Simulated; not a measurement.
# MgBr2Sn2H4, a composed functional: a self-consistent calculation at fixed positions

Program: an electronic-structure code (development build), plane waves with its own PAW datasets. The cell is a known structure type with other elements put in, at an estimated volume. It was generated, and needn't be a real material.

## Input

Lengths are in Å, energies in eV and positions fractional. Keys for the starting density, mixing and convergence are left out.

```yaml
crystal:
  lattice:
    - [4.199699, 4.847473, 0.0]
    - [4.199699, -4.847473, 0.0]
    - [0.615874, 0.0, -4.081916]
  atoms:
    - { symbol: Mg, position: [0.0, 0.0, 0.0] }
    - { symbol: Br, position: [0.23723, 0.23723, 0.4412] }
    - { symbol: Br, position: [0.76277, 0.76277, 0.5588] }
    - { symbol: Sn, position: [0.2342, 0.7658, 0.0] }
    - { symbol: Sn, position: [0.7658, 0.2342, 0.0] }
    - { symbol: H, position: [0.40955, 0.80195, 0.977] }
    - { symbol: H, position: [0.19805, 0.59045, 0.023] }
    - { symbol: H, position: [0.59045, 0.19805, 0.023] }
    - { symbol: H, position: [0.80195, 0.40955, 0.977] }
kpoints:
  mp_grid: { grid: [3, 3, 5], shift: [0.5, 0.5, 0.5] }
magnetization:
  spin_polarized: false
scf:
  occupations: { method: fermi_dirac }
  lower_state_search: "off"
hamiltonian:
  pseudopotentials: { kind: paw }
  xc: { exchange: { slater: 0.65, rpbe: 0.35 }, correlation: pbesol }
basis:
  ecutwfc: 420
```

## Result

- Free energy: -19164.6090 eV per cell, -2129.4010 eV per atom (its zero depends on the PAW datasets)
- Energy extrapolated to zero smearing: -19164.5688 eV per cell
- Valence electrons: 56
- k-points at the start of the run: 16
- Spin: not polarised

Electrons near each atom are the smooth valence density's integral over a sphere (radii in Å: Mg 1.40, Br 1.40, Sn 1.40, H 0.66). The spheres may overlap, only waves up to 11 Å⁻¹ are summed, and the values aren't ionic charges.

| Atom | Electrons |
|---|---|
| Mg 1 | 9.57 |
| Br 2 | 5.98 |
| Br 3 | 5.98 |
| Sn 4 | 13.61 |
| Sn 5 | 13.61 |
| H 6 | 1.33 |
| H 7 | 1.33 |
| H 8 | 1.33 |
| H 9 | 1.33 |

Long-wave Fourier components of the smooth valence density, as its integral over the cell times exp(-iG·r), in electrons:

| h k l | d, Å | Re | Im |
|---|---|---|---|
| 0 1 0 | 6.307 | 11.4 | 0.00 |
| 1 0 0 | 6.307 | 11.4 | 0.00 |
| 1 -1 0 | 4.848 | -5.58 | 0.00 |
| 1 1 0 | 4.153 | 20.2 | 0.00 |
| 0 0 1 | 4.082 | 23.7 | 0.00 |
| 0 1 1 | 3.619 | 5.40 | 0.00 |
| 1 0 1 | 3.619 | 5.40 | 0.00 |
| 0 1 -1 | 3.262 | 10.3 | 0.00 |
| 1 0 -1 | 3.262 | 10.3 | 0.00 |
| 1 1 1 | 3.156 | 30.9 | 0.00 |
| 0 2 0 | 3.154 | -15.7 | 0.00 |
| 2 0 0 | 3.154 | -15.7 | 0.00 |
| 1 -1 1 | 3.122 | -17.5 | 0.00 |
| 1 -1 -1 | 3.122 | -17.5 | 0.00 |

This state isn't known to be the ground state.
